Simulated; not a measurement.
# Mg2Ag4Ge2Se8, PBE: a self-consistent calculation at fixed positions

Program: an electronic-structure code (development build), plane waves with its own PAW datasets. The cell is a known structure type with other elements put in, then strained and with its atoms displaced. It was generated, and needn't be a real material.

## Input

Lengths are in Å, energies in eV and positions fractional. Keys for the starting density, mixing and convergence are left out.

```yaml
crystal:
  lattice:
    - [8.346234, 0.031199, -0.042826]
    - [0.026612, 6.845969, 0.04546]
    - [-0.034903, 0.043436, 6.663496]
  atoms:
    - { symbol: Mg, position: [0.988043, 0.658278, 0.499587] }
    - { symbol: Mg, position: [0.497751, 0.358246, 0.994421] }
    - { symbol: Ag, position: [0.258911, 0.17798, 0.496482] }
    - { symbol: Ag, position: [0.239764, 0.815973, 0.985789] }
    - { symbol: Ag, position: [0.737245, 0.184341, 0.500613] }
    - { symbol: Ag, position: [0.747506, 0.830536, 0.998047] }
    - { symbol: Ge, position: [0.000454, 0.31709, 0.000651] }
    - { symbol: Ge, position: [0.502477, 0.666531, 0.500606] }
    - { symbol: Se, position: [0.237801, 0.150266, 0.13158] }
    - { symbol: Se, position: [0.277706, 0.839547, 0.629209] }
    - { symbol: Se, position: [0.772771, 0.157241, 0.128522] }
    - { symbol: Se, position: [0.737788, 0.842756, 0.618949] }
    - { symbol: Se, position: [0.000479, 0.2968, 0.641812] }
    - { symbol: Se, position: [0.497402, 0.689744, 0.144085] }
    - { symbol: Se, position: [0.004189, 0.656237, 0.111833] }
    - { symbol: Se, position: [0.513141, 0.345631, 0.62303] }
kpoints:
  mp_grid: { grid: [2, 3, 3], shift: [0.5, 0.5, 0.0] }
magnetization:
  spin_polarized: false
scf:
  occupations: { method: fermi_dirac, width: 0.052 }
  lower_state_search: "off"
hamiltonian:
  pseudopotentials: { kind: paw }
  xc: pbe
basis:
  ecutwfc: 420
```

## Result

- Free energy: -86557.7346 eV per cell, -5409.8584 eV per atom (its zero depends on the PAW datasets)
- Energy extrapolated to zero smearing: -86557.7346 eV per cell
- Valence electrons: 252
- k-points at the start of the run: 9
- Spin: not polarised

Electrons near each atom are the smooth valence density's integral over a sphere (radii in Å: Mg 1.40, Ag 1.40, Ge 1.40, Se 1.40). The spheres may overlap, only waves up to 11 Å⁻¹ are summed, and the values aren't ionic charges.

| Atom | Electrons |
|---|---|
| Mg 1 | 8.88 |
| Mg 2 | 8.95 |
| Ag 3 | 18.27 |
| Ag 4 | 18.35 |
| Ag 5 | 18.37 |
| Ag 6 | 18.27 |
| Ge 7 | 13.03 |
| Ge 8 | 13.09 |
| Se 9 | 15.18 |
| Se 10 | 15.22 |
| Se 11 | 15.21 |
| Se 12 | 15.21 |
| Se 13 | 15.19 |
| Se 14 | 15.23 |
| Se 15 | 15.21 |
| Se 16 | 15.33 |

Long-wave Fourier components of the smooth valence density, as its integral over the cell times exp(-iG·r), in electrons:

| h k l | d, Å | Re | Im |
|---|---|---|---|
| 1 0 0 | 8.346 | -1.99 | 1.36 |
| 0 1 0 | 6.845 | 14.3 | -0.26 |
| 0 0 1 | 6.663 | -0.29 | 1.57 |
| 1 1 0 | 5.313 | 3.99 | -13.7 |
| 1 -1 0 | 5.273 | 0.52 | 13.3 |
| 1 0 -1 | 5.234 | 17.8 | -0.74 |
| 1 0 1 | 5.181 | 17.6 | -4.59 |
| 0 1 1 | 4.806 | 1.64 | 24.3 |
| 0 1 -1 | 4.743 | -0.97 | 24.4 |
| 2 0 0 | 4.173 | -21.0 | -0.48 |
| 1 -1 -1 | 4.169 | -4.89 | 4.35 |
| 1 1 1 | 4.161 | -1.12 | 4.25 |
| 1 1 -1 | 4.147 | -1.49 | -1.77 |
| 1 -1 1 | 4.101 | -3.17 | 1.83 |

This state isn't known to be the ground state.
